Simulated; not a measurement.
# YbKS2, PBE +U: a self-consistent calculation at fixed positions

Program: an electronic-structure code (development build), plane waves with its own PAW datasets. The cell is a known structure type with other elements put in, then strained and with its atoms displaced. It was generated, and needn't be a real material.

## Input

Lengths are in Å, energies in eV and positions fractional. Keys for the starting density, mixing and convergence are left out.

```yaml
crystal:
  lattice:
    - [3.964506, -0.016546, -0.032074]
    - [-1.996582, 3.383102, -0.035452]
    - [-0.048626, -2.357725, 7.253774]
  atoms:
    - { symbol: Yb, position: [0.511949, 0.015099, 0.502319], spin: 1.0 }
    - { symbol: K, position: [0.958572, 0.988253, 0.006622], spin: 0.0 }
    - { symbol: S, position: [0.251946, 0.453352, 0.706577], spin: 0.0 }
    - { symbol: S, position: [0.719065, 0.522017, 0.311265], spin: 0.0 }
kpoints:
  mp_grid: { grid: [5, 6, 3], shift: [0.5, 0.0, 0.5] }
magnetization:
  spin_polarized: true
scf:
  occupations: { method: methfessel_paxton, width: 0.013 }
hamiltonian:
  pseudopotentials: { kind: paw }
  xc: pbe
  hubbard:
    projectors: all-electron-ortho-atomic
    sites: [{ species: Yb, l: f, u_eff: 3.28 }]
basis:
  ecutwfc: 420
```

## Result

- Free energy: -17142.6120 eV per cell, -4285.6530 eV per atom (its zero depends on the PAW datasets)
- Energy extrapolated to zero smearing: -17142.6120 eV per cell
- Valence electrons: 45
- k-points at the start of the run: 46
- Spin: collinear
- Total spin moment of the cell: about 1.0 μB

Electrons near each atom are the smooth valence density's integral over a sphere (radii in Å: Yb 1.40, K 1.40, S 1.32). The spheres may overlap, only waves up to 11 Å⁻¹ are summed, and the values aren't ionic charges. The spin moments are the program's own, from other spheres that don't overlap.

| Atom | Electrons | Spin moment, μB |
|---|---|---|
| Yb 1 | 22.03 | 0.75 |
| K 2 | 7.88 | 0.00 |
| S 3 | 5.41 | 0.09 |
| S 4 | 5.45 | 0.07 |

Eigenvalues of the Hubbard occupation matrices (spin up; spin down):

- Yb 1 4f: 1.00 1.00 1.00 1.00 1.00 1.00 1.00; 0.27 1.00 1.00 1.00 1.00 1.00 1.00

Long-wave Fourier components of the smooth valence density, as its integral over the cell times exp(-iG·r), in electrons:

| h k l | d, Å | Re | Im |
|---|---|---|---|
| 0 0 1 | 7.216 | -17.6 | 0.20 |
| 0 0 2 | 3.608 | 18.2 | -0.38 |
| 1 -1 0 | 3.388 | -9.83 | 0.72 |
| 0 1 -1 | 3.349 | -11.0 | 2.13 |
| 1 0 0 | 3.348 | -12.6 | 2.68 |
| 1 0 -1 | 3.276 | 16.7 | -0.25 |
| 1 -1 1 | 3.272 | 16.3 | 1.14 |
| 0 1 0 | 3.193 | 16.3 | -1.68 |
| 0 1 -2 | 2.903 | 25.3 | 0.60 |
| 1 -1 -1 | 2.896 | 24.8 | 1.94 |
| 1 0 1 | 2.845 | 25.2 | -0.20 |
| 1 0 -2 | 2.715 | -8.01 | 2.89 |
| 1 -1 2 | 2.691 | -9.27 | 0.47 |
| 0 1 1 | 2.623 | -8.34 | 1.84 |

This state isn't known to be the ground state.
